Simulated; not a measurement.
# Cd3As2, PBE: a self-consistent calculation at fixed positions

Program: an electronic-structure code (development build), plane waves with its own PAW datasets. The cell is a known structure type with other elements put in, at an estimated volume. It was generated, and needn't be a real material.

## Input

Lengths are in Å, energies in eV and positions fractional. Keys for the starting density, mixing and convergence are left out.

```yaml
crystal:
  lattice:
    - [2.288986, 3.964637, 0.0]
    - [-2.288986, 3.964637, 0.0]
    - [0.0, 0.0, 7.23414]
  atoms:
    - { symbol: Cd, position: [0.0, 0.0, 0.0] }
    - { symbol: As, position: [0.3333, 0.3333, 0.235] }
    - { symbol: As, position: [0.6666, 0.6667, 0.765] }
    - { symbol: Cd, position: [0.3333, 0.3333, 0.635] }
    - { symbol: Cd, position: [0.6666, 0.6667, 0.365] }
kpoints:
  mp_grid: { grid: [5, 5, 3], shift: [0.0, 0.0, 0.5] }
magnetization:
  spin_polarized: false
scf:
  occupations: { method: fermi_dirac }
  lower_state_search: "off"
hamiltonian:
  pseudopotentials: { kind: paw }
  xc: pbe
basis:
  ecutwfc: 420
```

## Result

- Free energy: -34475.6415 eV per cell, -6895.1283 eV per atom (its zero depends on the PAW datasets)
- Energy extrapolated to zero smearing: -34475.6083 eV per cell
- Valence electrons: 90
- k-points at the start of the run: 24
- Spin: not polarised

Electrons near each atom are the smooth valence density's integral over a sphere (radii in Å: Cd 1.40, As 1.40). The spheres may overlap, only waves up to 11 Å⁻¹ are summed, and the values aren't ionic charges.

| Atom | Electrons |
|---|---|
| Cd 1 | 18.52 |
| As 2 | 13.90 |
| As 3 | 13.90 |
| Cd 4 | 18.66 |
| Cd 5 | 18.66 |

Long-wave Fourier components of the smooth valence density, as the integral over the cell of the density times exp(-iG·r), in electrons:

| h k l | d, Å | Re | Im |
|---|---|---|---|
| 0 0 1 | 7.234 | -3.34 | 0.00 |
| 0 1 0 | 3.965 | -11.8 | 0.00 |
| 1 0 0 | 3.965 | -11.8 | -0.01 |
| 1 1 0 | 3.965 | -11.8 | -0.01 |
| 0 0 2 | 3.617 | -10.8 | 0.00 |
| 0 1 1 | 3.477 | 23.4 | 0.00 |
| 0 1 -1 | 3.477 | 23.2 | 0.00 |
| 1 0 1 | 3.477 | 23.4 | 0.00 |
| 1 0 -1 | 3.477 | 23.2 | 0.00 |
| 1 1 1 | 3.477 | 23.2 | 0.00 |
| 1 1 -1 | 3.477 | 23.4 | 0.00 |
| 0 1 2 | 2.672 | -1.26 | 0.00 |
| 0 1 -2 | 2.672 | 47.1 | 0.00 |
| 1 0 2 | 2.672 | -1.25 | 0.00 |

This state isn't known to be the ground state.
